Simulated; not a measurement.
# TeO2Sb2, r2SCAN: a self-consistent calculation at fixed positions

Program: an electronic-structure code (development build), plane waves with its own PAW datasets. The cell is a known structure type with other elements put in, at an estimated volume. It was generated, and needn't be a real material.

## Input

Lengths are in Å, energies in eV and positions fractional. Keys for the starting density, mixing and convergence are left out.

```yaml
crystal:
  lattice:
    - [0.0, 3.982236, 0.0]
    - [3.982236, 0.0, 0.0]
    - [1.991118, 1.991118, -6.32429]
  atoms:
    - { symbol: Te, position: [0.0, 0.0, 0.0] }
    - { symbol: O, position: [0.25, 0.75, 0.5] }
    - { symbol: O, position: [0.75, 0.25, 0.5] }
    - { symbol: Sb, position: [0.34175, 0.34175, 0.3165] }
    - { symbol: Sb, position: [0.65825, 0.65825, 0.6835] }
kpoints:
  mp_grid: { grid: [5, 5, 3], shift: [0.0, 0.0, 0.0] }
magnetization:
  spin_polarized: false
scf:
  occupations: { method: fermi_dirac }
  lower_state_search: "off"
hamiltonian:
  pseudopotentials: { kind: paw }
  xc: r2scan
basis:
  ecutwfc: 500
```

## Result

- Free energy: -21128.7432 eV per cell, -4225.7486 eV per atom (its zero depends on the PAW datasets)
- Energy extrapolated to zero smearing: -21128.7327 eV per cell
- Valence electrons: 58
- k-points at the start of the run: 24
- Spin: not polarised

Electrons near each atom are the smooth valence density's integral over a sphere (radii in Å: Te 1.40, O 0.95, Sb 1.40). The spheres may overlap, only waves up to 11 Å⁻¹ are summed, and the values aren't ionic charges.

| Atom | Electrons |
|---|---|
| Te 1 | 14.09 |
| O 2 | 5.65 |
| O 3 | 5.65 |
| Sb 4 | 12.77 |
| Sb 5 | 12.77 |

Long-wave Fourier components of the smooth valence density, as its integral over the cell times exp(-iG·r), in electrons:

| h k l | d, Å | Re | Im |
|---|---|---|---|
| 0 0 1 | 6.324 | -7.60 | 0.00 |
| 0 1 0 | 3.798 | -0.02 | 0.00 |
| 0 1 1 | 3.798 | -0.02 | 0.00 |
| 1 0 0 | 3.798 | -0.02 | 0.00 |
| 1 0 1 | 3.798 | -0.02 | 0.00 |
| 0 0 2 | 3.162 | 6.71 | 0.00 |
| 0 1 2 | 2.895 | 25.9 | 0.00 |
| 0 1 -1 | 2.895 | 25.9 | 0.00 |
| 1 0 2 | 2.895 | 25.9 | 0.00 |
| 1 0 -1 | 2.895 | 25.9 | 0.00 |
| 1 1 1 | 2.816 | 16.9 | 0.00 |
| 1 -1 0 | 2.816 | 16.9 | 0.00 |
| 1 1 0 | 2.572 | 9.90 | 0.00 |
| 1 1 2 | 2.572 | 9.90 | 0.00 |

This state isn't known to be the ground state.
